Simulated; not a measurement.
# Co2Sc4, a composed functional: a self-consistent calculation at fixed positions

Program: an electronic-structure code (development build), plane waves with its own PAW datasets. The cell matches entry 1524513 of the Crystallography Open Database, at 1.030 times its volume per atom.

## Input

Lengths are in Å, energies in eV and positions fractional. Keys for the starting density, mixing and convergence are left out.

```yaml
crystal:
  lattice:
    - [-3.21952939, 3.21952939, 2.83633623]
    - [3.21952939, -3.21952939, 2.83633623]
    - [3.21952939, 3.21952939, -2.83633623]
  atoms:
    - { symbol: Co, position: [0.25, 0.25, 0.0] }
    - { symbol: Co, position: [0.75, 0.75, 0.0] }
    - { symbol: Sc, position: [0.6744, 0.1744, 0.8488] }
    - { symbol: Sc, position: [0.1744, 0.3256, 0.5] }
    - { symbol: Sc, position: [0.3256, 0.8256, 0.1512] }
    - { symbol: Sc, position: [0.8256, 0.6744, 0.5] }
kpoints:
  mp_grid: { grid: [4, 4, 4], shift: [0.0, 0.0, 0.0] }
magnetization:
  spin_polarized: false
scf:
  occupations: { method: tetrahedron }
  lower_state_search: "off"
hamiltonian:
  pseudopotentials: { kind: paw }
  xc: { exchange: { rpw86: 0.28, slater: 0.72 }, correlation: pbesol }
basis:
  ecutwfc: 420
```

## Result

- Free energy: -18526.1161 eV per cell, -3087.6860 eV per atom (its zero depends on the PAW datasets)
- Valence electrons: 78
- k-points at the start of the run: 13
- Spin: not polarised

Electrons near each atom are the smooth valence density's integral over a sphere (radii in Å: Co 1.39, Sc 1.40). The spheres may overlap, only waves up to 11 Å⁻¹ are summed, and the values aren't ionic charges.

| Atom | Electrons |
|---|---|
| Co 1 | 16.61 |
| Co 2 | 16.61 |
| Sc 3 | 9.53 |
| Sc 4 | 9.53 |
| Sc 5 | 9.53 |
| Sc 6 | 9.53 |

Long-wave Fourier components of the smooth valence density, as its integral over the cell times exp(-iG·r), in electrons:

| h k l | d, Å | Re | Im |
|---|---|---|---|
| 0 0 1 | 4.553 | 22.7 | 0.00 |
| 1 -1 0 | 4.553 | 22.7 | 0.00 |
| 1 -1 1 | 3.220 | 10.6 | 0.00 |
| 1 -1 -1 | 3.220 | 10.6 | 0.00 |
| 1 1 -1 | 2.836 | -0.56 | 0.00 |
| 0 1 1 | 2.568 | 15.7 | 0.00 |
| 0 1 -2 | 2.568 | -15.7 | 0.00 |
| 1 0 1 | 2.568 | -15.7 | 0.00 |
| 1 0 -2 | 2.568 | 15.7 | 0.00 |
| 1 -2 0 | 2.568 | -15.7 | 0.00 |
| 1 -2 1 | 2.568 | 15.7 | 0.00 |
| 2 -1 0 | 2.568 | 15.7 | 0.00 |
| 2 -1 -1 | 2.568 | -15.7 | 0.00 |
| 0 2 -1 | 2.407 | -26.1 | 0.00 |

This state isn't known to be the ground state.
